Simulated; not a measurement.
# AgZn, PBE with spin-orbit coupling: a self-consistent calculation at fixed positions

Program: an electronic-structure code (development build), plane waves with its own PAW datasets. The cell is a known structure type with other elements put in, at an estimated volume. It was generated, and needn't be a real material.

## Input

Lengths are in Å, energies in eV and positions fractional. Keys for the starting density, mixing and convergence are left out.

```yaml
crystal:
  lattice:
    - [3.355266, 0.0, 0.0]
    - [0.0, 3.355266, 0.0]
    - [0.0, 0.0, 3.355266]
  atoms:
    - { symbol: Ag, position: [0.0, 0.0, 0.0] }
    - { symbol: Zn, position: [0.5, 0.5, 0.5] }
kpoints:
  mp_grid: { grid: [5, 5, 5], shift: [0.5, 0.5, 0.5] }
magnetization:
  noncollinear: true
  spin_orbit: true
scf:
  occupations: { method: methfessel_paxton, width: 0.0362 }
hamiltonian:
  pseudopotentials: { kind: paw_fr }
  xc: pbe
basis:
  ecutwfc: 420
```

## Result

- Free energy: -10911.8744 eV per cell, -5455.9372 eV per atom (its zero depends on the PAW datasets)
- Energy extrapolated to zero smearing: -10911.8740 eV per cell
- Valence electrons: 31
- k-points at the start of the run: 10
- Spin: spinor wavefunctions, with every site's spin moment under 0.01 μB

Electrons near each atom are the smooth valence density's integral over a sphere (radii in Å: Ag 1.40, Zn 1.40). The spheres may overlap, only waves up to 11 Å⁻¹ are summed, and the values aren't ionic charges.

| Atom | Electrons |
|---|---|
| Ag 1 | 17.97 |
| Zn 2 | 10.99 |

Long-wave Fourier components of the smooth valence density, as its integral over the cell times exp(-iG·r), in electrons:

| h k l | d, Å | Re | Im |
|---|---|---|---|
| 0 0 1 | 3.355 | 4.69 | 0.00 |
| 0 1 0 | 3.355 | 4.69 | 0.00 |
| 1 0 0 | 3.355 | 4.69 | 0.00 |
| 0 1 1 | 2.373 | 17.5 | 0.00 |
| 0 1 -1 | 2.373 | 17.5 | 0.00 |
| 1 0 1 | 2.373 | 17.5 | 0.00 |
| 1 0 -1 | 2.373 | 17.5 | 0.00 |
| 1 1 0 | 2.373 | 17.5 | 0.00 |
| 1 -1 0 | 2.373 | 17.5 | 0.00 |
| 1 1 1 | 1.937 | 1.77 | 0.00 |
| 1 1 -1 | 1.937 | 1.77 | 0.00 |
| 1 -1 1 | 1.937 | 1.77 | 0.00 |
| 1 -1 -1 | 1.937 | 1.77 | 0.00 |
| 0 0 2 | 1.678 | 11.8 | 0.00 |

This state isn't known to be the ground state.
